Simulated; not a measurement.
# LaSbPt, r2SCAN: a self-consistent calculation at fixed positions

Program: an electronic-structure code (development build), plane waves with its own PAW datasets. The cell is a known structure type with other elements put in, at an estimated volume. It was generated, and needn't be a real material.

## Input

Lengths are in Å, energies in eV and positions fractional. Keys for the starting density, mixing and convergence are left out.

```yaml
crystal:
  lattice:
    - [0.0, 3.310046, 3.310046]
    - [3.310046, 0.0, 3.310046]
    - [3.310046, 3.310046, 0.0]
  atoms:
    - { symbol: La, position: [0.5, 0.5, 0.5] }
    - { symbol: Sb, position: [0.0, 0.0, 0.0] }
    - { symbol: Pt, position: [0.25, 0.25, 0.25] }
kpoints:
  mp_grid: { grid: [5, 5, 5], shift: [0.0, 0.0, 0.0] }
magnetization:
  spin_polarized: false
scf:
  occupations: { method: fermi_dirac }
  lower_state_search: "off"
hamiltonian:
  pseudopotentials: { kind: paw }
  xc: r2scan
basis:
  ecutwfc: 500
```

## Result

- Free energy: -25304.2230 eV per cell, -8434.7410 eV per atom (its zero depends on the PAW datasets)
- Energy extrapolated to zero smearing: -25304.2223 eV per cell
- Valence electrons: 44
- k-points at the start of the run: 10
- Spin: not polarised

Electrons near each atom are the smooth valence density's integral over a sphere (radii in Å: La 1.40, Sb 1.40, Pt 1.40). The spheres may overlap, only waves up to 11 Å⁻¹ are summed, and the values aren't ionic charges.

| Atom | Electrons |
|---|---|
| La 1 | 8.40 |
| Sb 2 | 13.24 |
| Pt 3 | 17.21 |

Long-wave Fourier components of the smooth valence density, as the integral over the cell of the density times exp(-iG·r), in electrons:

| h k l | d, Å | Re | Im |
|---|---|---|---|
| 0 0 1 | 3.822 | 4.89 | -13.2 |
| 0 1 0 | 3.822 | 4.89 | -13.2 |
| 1 0 0 | 3.822 | 4.89 | -13.2 |
| 1 1 1 | 3.822 | 4.89 | 13.2 |
| 0 1 1 | 3.310 | 2.43 | 0.00 |
| 1 0 1 | 3.310 | 2.43 | 0.00 |
| 1 1 0 | 3.310 | 2.43 | 0.00 |
| 0 1 -1 | 2.341 | 17.5 | 0.00 |
| 1 0 -1 | 2.341 | 17.5 | 0.00 |
| 1 1 2 | 2.341 | 17.5 | 0.00 |
| 1 2 1 | 2.341 | 17.5 | 0.00 |
| 1 -1 0 | 2.341 | 17.5 | 0.00 |
| 2 1 1 | 2.341 | 17.5 | 0.00 |
| 0 1 2 | 1.996 | 4.44 | 6.27 |

This state isn't known to be the ground state.
